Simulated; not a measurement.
# CH2, revPBE0: a self-consistent calculation at fixed positions

Program: an electronic-structure code (development build), plane waves with its own PAW datasets. The system is an isolated atom, molecule or cluster in a periodic box.

## Input

Lengths are in Å, energies in eV and positions fractional. Keys for the starting density, mixing and convergence are left out.

```yaml
crystal:
  lattice:
    - [9.550339, 0.0, 0.0]
    - [0.0, 7.930295, 0.0]
    - [0.0, 0.0, 8.905525]
  atoms:
    - { symbol: C, position: [0.536511739, 0.524554528, 0.457665202], spin: 2.0 }
    - { symbol: H, position: [0.42658106, 0.475445472, 0.433257727] }
    - { symbol: H, position: [0.57341894, 0.492904686, 0.566742273] }
kpoints:
  mp_grid: { grid: [1, 1, 1], shift: [0, 0, 0] }
magnetization:
  spin_polarized: true
scf:
  occupations: { method: fermi_dirac }
hamiltonian:
  pseudopotentials: { kind: paw }
  xc: revpbe0
basis:
  ecutwfc: 420
```

## Result

- Free energy: -279.8298 eV per cell, -93.2766 eV per atom (its zero depends on the PAW datasets)
- Valence electrons: 6
- k-points at the start of the run: 1
- Spin: collinear
- Total spin moment of the cell: about 2.0 μB

Electrons near each atom are the smooth valence density's integral over a sphere (radii in Å: C 1.06, H 0.66). The spheres may overlap, only waves up to 11 Å⁻¹ are summed, and the values aren't ionic charges. The spin moments are the program's own, from other spheres that don't overlap.

| Atom | Electrons | Spin moment, μB |
|---|---|---|
| C 1 | 3.75 | 0.34 |
| H 2 | 0.80 | 0.01 |
| H 3 | 0.90 | 0.01 |

Long-wave Fourier components of the smooth valence density, as its integral over the cell times exp(-iG·r), in electrons:

| h k l | d, Å | Re | Im |
|---|---|---|---|
| 1 0 0 | 9.550 | -5.40 | 0.89 |
| 0 0 1 | 8.905 | -5.34 | -1.03 |
| 0 1 0 | 7.930 | -5.46 | 0.42 |
| 1 0 1 | 6.513 | 4.74 | 0.14 |
| 1 0 -1 | 6.513 | 4.88 | -1.75 |
| 1 1 0 | 6.101 | 4.77 | -1.20 |
| 1 -1 0 | 6.101 | 5.05 | -0.41 |
| 0 1 1 | 5.923 | 4.96 | 0.54 |
| 0 1 -1 | 5.923 | 4.78 | -1.31 |
| 1 1 1 | 5.033 | -4.27 | 0.29 |
| 1 1 -1 | 5.033 | -4.26 | 1.89 |
| 1 -1 1 | 5.033 | -4.36 | -0.52 |
| 1 -1 -1 | 5.033 | -4.67 | 1.27 |
| 2 0 0 | 4.775 | 3.90 | -1.43 |

This state isn't known to be the ground state.
